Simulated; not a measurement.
# PrTl, PBE: a self-consistent calculation at fixed positions

Program: an electronic-structure code (development build), plane waves with its own PAW datasets. The cell is a known structure type with other elements put in, at an estimated volume. It was generated, and needn't be a real material.

## Input

Lengths are in Å, energies in eV and positions fractional. Keys for the starting density, mixing and convergence are left out.

```yaml
crystal:
  lattice:
    - [3.868773, 0.0, 0.0]
    - [0.0, 3.868773, 0.0]
    - [0.0, 0.0, 3.868773]
  atoms:
    - { symbol: Pr, position: [0.5, 0.5, 0.5] }
    - { symbol: Tl, position: [0.0, 0.0, 0.0] }
kpoints:
  mp_grid: { grid: [5, 5, 5], shift: [0.5, 0.5, 0.5] }
magnetization:
  spin_polarized: false
scf:
  occupations: { method: methfessel_paxton, width: 0.0137 }
  lower_state_search: "off"
hamiltonian:
  pseudopotentials: { kind: paw }
  xc: pbe
basis:
  ecutwfc: 420
```

## Result

- Free energy: -18378.4376 eV per cell, -9189.2188 eV per atom (its zero depends on the PAW datasets)
- Energy extrapolated to zero smearing: -18378.4374 eV per cell
- Valence electrons: 26
- k-points at the start of the run: 10
- Spin: not polarised

Electrons near each atom are the smooth valence density's integral over a sphere (radii in Å: Pr 1.40, Tl 1.40). The spheres may overlap, only waves up to 11 Å⁻¹ are summed, and the values aren't ionic charges.

| Atom | Electrons |
|---|---|
| Pr 1 | 10.42 |
| Tl 2 | 11.41 |

Long-wave Fourier components of the smooth valence density, as its integral over the cell times exp(-iG·r), in electrons:

| h k l | d, Å | Re | Im |
|---|---|---|---|
| 0 0 1 | 3.869 | 1.22 | 0.00 |
| 0 1 0 | 3.869 | 1.22 | 0.00 |
| 1 0 0 | 3.869 | 1.22 | 0.00 |
| 0 1 1 | 2.736 | 11.0 | 0.00 |
| 0 1 -1 | 2.736 | 11.0 | 0.00 |
| 1 0 1 | 2.736 | 11.0 | 0.00 |
| 1 0 -1 | 2.736 | 11.0 | 0.00 |
| 1 1 0 | 2.736 | 11.0 | 0.00 |
| 1 -1 0 | 2.736 | 11.0 | 0.00 |
| 1 1 1 | 2.234 | 1.19 | 0.00 |
| 1 1 -1 | 2.234 | 1.19 | 0.00 |
| 1 -1 1 | 2.234 | 1.19 | 0.00 |
| 1 -1 -1 | 2.234 | 1.19 | 0.00 |
| 0 0 2 | 1.934 | 5.74 | 0.00 |

This state isn't known to be the ground state.
